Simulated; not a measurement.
# Ga4Hf4V4, PBE: a self-consistent calculation at fixed positions

Program: an electronic-structure code (development build), plane waves with its own PAW datasets. The cell is a known structure type with other elements put in, then strained and with its atoms displaced. It was generated, and needn't be a real material.

## Input

Lengths are in Å, energies in eV and positions fractional. Keys for the starting density, mixing and convergence are left out.

```yaml
crystal:
  lattice:
    - [6.623089, -0.127005, -0.090456]
    - [-0.075303, 3.86993, 0.063968]
    - [-0.103675, 0.123653, 7.675669]
  atoms:
    - { symbol: Ga, position: [0.806841, 0.231475, 0.596552] }
    - { symbol: Ga, position: [0.733591, 0.785088, 0.143725] }
    - { symbol: Ga, position: [0.23816, 0.244311, 0.868292] }
    - { symbol: Ga, position: [0.277719, 0.768747, 0.364265] }
    - { symbol: Hf, position: [0.029101, 0.218593, 0.173101] }
    - { symbol: Hf, position: [0.486532, 0.769961, 0.682376] }
    - { symbol: Hf, position: [0.515991, 0.329619, 0.335749] }
    - { symbol: Hf, position: [0.923, 0.733359, 0.807386] }
    - { symbol: V, position: [0.122769, 0.197891, 0.565637] }
    - { symbol: V, position: [0.347535, 0.720504, 0.0636] }
    - { symbol: V, position: [0.647748, 0.336298, 0.950758] }
    - { symbol: V, position: [0.844224, 0.785647, 0.420173] }
kpoints:
  mp_grid: { grid: [3, 5, 3], shift: [0.0, 0.0, 0.0] }
magnetization:
  spin_polarized: false
scf:
  occupations: { method: tetrahedron }
  lower_state_search: "off"
hamiltonian:
  pseudopotentials: { kind: paw }
  xc: pbe
basis:
  ecutwfc: 420
```

## Result

- Free energy: -89665.1173 eV per cell, -7472.0931 eV per atom (its zero depends on the PAW datasets)
- Valence electrons: 208
- k-points at the start of the run: 23
- Spin: not polarised

Electrons near each atom are the smooth valence density's integral over a sphere (radii in Å: Ga 1.40, Hf 1.40, V 1.40). The spheres may overlap, only waves up to 11 Å⁻¹ are summed, and the values aren't ionic charges.

| Atom | Electrons |
|---|---|
| Ga 1 | 13.03 |
| Ga 2 | 12.84 |
| Ga 3 | 12.53 |
| Ga 4 | 12.75 |
| Hf 5 | 24.05 |
| Hf 6 | 23.96 |
| Hf 7 | 24.22 |
| Hf 8 | 24.16 |
| V 9 | 12.51 |
| V 10 | 12.37 |
| V 11 | 12.32 |
| V 12 | 12.61 |

Long-wave Fourier components of the smooth valence density, as its integral over the cell times exp(-iG·r), in electrons:

| h k l | d, Å | Re | Im |
|---|---|---|---|
| 0 0 1 | 7.671 | -3.89 | -2.32 |
| 1 0 0 | 6.618 | 0.05 | 7.83 |
| 1 0 -1 | 5.077 | 16.5 | -5.36 |
| 1 0 1 | 4.947 | 5.10 | 2.31 |
| 0 1 0 | 3.866 | -1.80 | 3.91 |
| 0 0 2 | 3.835 | -23.4 | -0.12 |
| 0 1 1 | 3.498 | -30.4 | 3.23 |
| 0 1 -1 | 3.409 | 17.9 | -1.95 |
| 1 -1 0 | 3.395 | 25.0 | 8.48 |
| 1 0 -2 | 3.357 | -6.27 | 8.82 |
| 2 0 0 | 3.309 | 20.2 | 13.5 |
| 1 1 0 | 3.284 | 6.27 | -15.6 |
| 1 0 2 | 3.281 | 4.08 | -10.5 |
| 1 -1 -1 | 3.153 | 3.40 | 4.85 |

This state isn't known to be the ground state.
